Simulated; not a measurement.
# CeSb, PBE with spin-orbit coupling: a self-consistent calculation at fixed positions

Program: an electronic-structure code (development build), plane waves with its own PAW datasets. The cell is a known structure type with other elements put in, at an estimated volume. It was generated, and needn't be a real material.

## Input

Lengths are in Å, energies in eV and positions fractional. Keys for the starting density, mixing and convergence are left out.

```yaml
crystal:
  lattice:
    - [0.0, 3.138287, 3.138287]
    - [3.138287, 0.0, 3.138287]
    - [3.138287, 3.138287, 0.0]
  atoms:
    - { symbol: Ce, position: [0.0, 0.0, 0.0], spin: 1, spin_axis: [0.0, 0.70711, 0.70711] }
    - { symbol: Sb, position: [0.5, 0.5, 0.5] }
kpoints:
  mp_grid: { grid: [5, 5, 5], shift: [0.0, 0.0, 0.0] }
magnetization:
  noncollinear: true
  spin_orbit: true
scf:
  occupations: { method: gaussian, width: 0.0696 }
hamiltonian:
  pseudopotentials: { kind: paw_fr }
  xc: pbe
basis:
  ecutwfc: 420
```

## Result

- Free energy: -13070.5301 eV per cell, -6535.2651 eV per atom (its zero depends on the PAW datasets)
- Energy extrapolated to zero smearing: -13070.5247 eV per cell
- Valence electrons: 27
- k-points at the start of the run: 27
- Spin: spinor wavefunctions
- Total spin moment of the cell: about (0.0, 0.4, 0.4) μB

Electrons near each atom are the smooth valence density's integral over a sphere (radii in Å: Ce 1.40, Sb 1.40). The spheres may overlap, only waves up to 11 Å⁻¹ are summed, and the values aren't ionic charges. The spin moments are the program's own, under a smooth weight round each atom that overlaps its neighbours', so an atom can show some of a neighbour's spin and they needn't add up to the total.

| Atom | Electrons | Spin moment (x, y, z), μB |
|---|---|---|
| Ce 1 | 9.33 | 0.00, 0.31, 0.31 |
| Sb 2 | 13.33 | 0.00, -0.01, -0.01 |

Long-wave Fourier components of the smooth valence density, as its integral over the cell times exp(-iG·r), in electrons:

| h k l | d, Å | Re | Im |
|---|---|---|---|
| 0 0 1 | 3.624 | -4.31 | 0.00 |
| 0 1 0 | 3.624 | -4.31 | 0.00 |
| 1 0 0 | 3.624 | -4.31 | 0.00 |
| 1 1 1 | 3.624 | -4.31 | 0.00 |
| 0 1 1 | 3.138 | 14.1 | 0.00 |
| 1 0 1 | 3.138 | 14.1 | 0.00 |
| 1 1 0 | 3.138 | 14.1 | 0.00 |
| 0 1 -1 | 2.219 | 8.88 | 0.00 |
| 1 0 -1 | 2.219 | 8.87 | 0.00 |
| 1 1 2 | 2.219 | 8.87 | 0.00 |
| 1 -1 0 | 2.219 | 8.87 | 0.00 |
| 1 2 1 | 2.219 | 8.87 | 0.00 |
| 2 1 1 | 2.219 | 8.87 | 0.00 |
| 0 1 2 | 1.893 | -4.19 | 0.00 |

This state isn't known to be the ground state. An open f shell has many self-consistent states, and a run often ends in a higher one.
